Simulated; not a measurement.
# Nd2As2, PBE +U: a self-consistent calculation at fixed positions

Program: an electronic-structure code (development build), plane waves with its own PAW datasets. The cell is a known structure type with other elements put in, at an estimated volume. It was generated, and needn't be a real material.

## Input

Lengths are in Å, energies in eV and positions fractional. Keys for the starting density, mixing and convergence are left out.

```yaml
crystal:
  lattice:
    - [2.950569, 5.901138, 2.950569]
    - [2.950569, 0.0, 2.950569]
    - [-2.950569, 0.0, 2.950569]
  atoms:
    - { symbol: Nd, position: [0.0, 0.0, 0.0], spin: 3.0 }
    - { symbol: Nd, position: [0.5, 0.0, 0.5], spin: 3.0 }
    - { symbol: As, position: [0.0, 0.5, 0.5] }
    - { symbol: As, position: [0.5, 0.5, 0.0] }
kpoints:
  mp_grid: { grid: [3, 5, 4], shift: [0.0, 0.5, 0.5] }
magnetization:
  spin_polarized: true
scf:
  occupations: { method: fermi_dirac }
hamiltonian:
  pseudopotentials: { kind: paw }
  xc: pbe
  hubbard:
    sites: [{ species: Nd, l: f, u_eff: 2.75 }]
    projectors: all-electron-ortho-atomic
basis:
  ecutwfc: 420
```

## Result

- Free energy: -24379.1600 eV per cell, -6094.7900 eV per atom (its zero depends on the PAW datasets)
- Energy extrapolated to zero smearing: -24379.1529 eV per cell
- Valence electrons: 58
- k-points at the start of the run: 30 (the crystal's symmetry wasn't imposed)
- Spin: collinear
- Total spin moment of the cell: about 6.0 μB

Electrons near each atom are the smooth valence density's integral over a sphere (radii in Å: Nd 1.40, As 1.40). The spheres may overlap, only waves up to 11 Å⁻¹ are summed, and the values aren't ionic charges. The spin moments are the program's own, from other spheres that don't overlap.

| Atom | Electrons | Spin moment, μB |
|---|---|---|
| Nd 1 | 11.52 | 3.00 |
| Nd 2 | 11.52 | 3.00 |
| As 3 | 14.25 | -0.06 |
| As 4 | 14.25 | -0.06 |

Long-wave Fourier components of the smooth valence density, as its integral over the cell times exp(-iG·r), in electrons:

| h k l | d, Å | Re | Im |
|---|---|---|---|
| 0 1 0 | 3.407 | -6.87 | 0.00 |
| 1 0 1 | 3.407 | -6.87 | 0.00 |
| 1 0 -1 | 3.407 | -6.87 | 0.00 |
| 2 1 0 | 3.407 | -6.87 | 0.00 |
| 1 1 1 | 2.951 | 32.7 | 0.00 |
| 1 1 -1 | 2.951 | 32.7 | 0.00 |
| 2 0 0 | 2.951 | 32.8 | 0.00 |
| 0 0 2 | 2.086 | 21.8 | 0.00 |
| 1 -1 1 | 2.086 | 21.8 | 0.00 |
| 1 -1 -1 | 2.086 | 21.8 | 0.00 |
| 2 2 0 | 2.086 | 21.8 | 0.00 |
| 3 1 1 | 2.086 | 21.8 | 0.00 |
| 3 1 -1 | 2.086 | 21.8 | 0.00 |
| 0 1 2 | 1.779 | -7.96 | 0.00 |

This state isn't known to be the ground state. An open f shell has many self-consistent states, and a run often ends in a higher one.
